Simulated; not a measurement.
# Pb2Pt4O8, a composed functional: a self-consistent calculation at fixed positions

Program: an electronic-structure code (development build), plane waves with its own PAW datasets. The cell is a known structure type with other elements put in, at an estimated volume, with no exact symmetry. It was generated, and needn't be a real material.

## Input

Lengths are in Å, energies in eV and positions fractional. Keys for the starting density, mixing and convergence are left out.

```yaml
crystal:
  lattice:
    - [6.17369284, -0.11679293, -0.03819228]
    - [-2.97748459, 5.99134584, 0.19897564]
    - [-1.80623917, -1.40427324, 5.09976032]
  atoms:
    - { symbol: Pb, position: [0.737187, 0.865108, 0.115911] }
    - { symbol: Pb, position: [0.225439, 0.115784, 0.853884] }
    - { symbol: Pt, position: [0.003452, 0.484226, 0.522236] }
    - { symbol: Pt, position: [0.491331, 0.980955, 0.50084] }
    - { symbol: Pt, position: [0.010478, 0.516855, 0.991211] }
    - { symbol: Pt, position: [0.517513, 0.531195, 0.520951] }
    - { symbol: O, position: [0.588655, 0.284211, 0.325122] }
    - { symbol: O, position: [0.375358, 0.713019, 0.689183] }
    - { symbol: O, position: [0.31604, 0.445054, 0.119954] }
    - { symbol: O, position: [0.656318, 0.501268, 0.875366] }
    - { symbol: O, position: [0.185607, 0.862224, 0.192998] }
    - { symbol: O, position: [0.855735, 0.17692, 0.845446] }
    - { symbol: O, position: [0.139821, 0.278615, 0.484984] }
    - { symbol: O, position: [0.865815, 0.701162, 0.532851] }
kpoints:
  mp_grid: { grid: [4, 3, 4], shift: [0.5, 0.5, 0.5] }
magnetization:
  spin_polarized: false
scf:
  occupations: { method: cold, width: 0.1168 }
  lower_state_search: "off"
hamiltonian:
  pseudopotentials: { kind: paw }
  xc: { exchange: r2scan, correlation: pbe }
basis:
  ecutwfc: 500
```

## Result

- Free energy: -78514.7939 eV per cell, -5608.1996 eV per atom (its zero depends on the PAW datasets)
- Energy extrapolated to zero smearing: -78514.7964 eV per cell
- Valence electrons: 148
- k-points at the start of the run: 24
- Spin: not polarised

Electrons near each atom are the smooth valence density's integral over a sphere (radii in Å: Pb 1.40, Pt 1.40, O 0.95). The spheres may overlap, only waves up to 11 Å⁻¹ are summed, and the values aren't ionic charges.

| Atom | Electrons |
|---|---|
| Pb 1 | 11.77 |
| Pb 2 | 11.81 |
| Pt 3 | 17.42 |
| Pt 4 | 17.14 |
| Pt 5 | 17.13 |
| Pt 6 | 17.40 |
| O 7 | 5.58 |
| O 8 | 5.74 |
| O 9 | 5.67 |
| O 10 | 5.72 |
| O 11 | 5.71 |
| O 12 | 5.65 |
| O 13 | 5.71 |
| O 14 | 5.77 |

Long-wave Fourier components of the smooth valence density, as the integral over the cell of the density times exp(-iG·r), in electrons:

| h k l | d, Å | Re | Im |
|---|---|---|---|
| 0 1 0 | 5.759 | -24.2 | 3.02 |
| 1 -1 0 | 5.375 | -10.2 | 2.85 |
| 0 0 1 | 5.130 | -17.1 | 6.55 |
| 1 0 0 | 5.034 | -0.10 | -2.67 |
| 1 0 -1 | 4.615 | 19.0 | -3.14 |
| 0 1 -1 | 4.397 | 1.78 | 2.94 |
| 1 -1 -1 | 4.134 | 8.41 | -0.68 |
| 0 1 1 | 3.438 | 10.6 | -5.98 |
| 1 -1 1 | 3.396 | 5.96 | -1.25 |
| 1 -2 0 | 3.332 | 0.87 | 0.83 |
| 1 1 -1 | 3.233 | -14.2 | 5.69 |
| 1 1 0 | 3.092 | -22.3 | -7.12 |
| 1 0 1 | 3.043 | 20.7 | 3.31 |
| 2 -1 -1 | 2.996 | -25.5 | -0.43 |

This state isn't known to be the ground state.
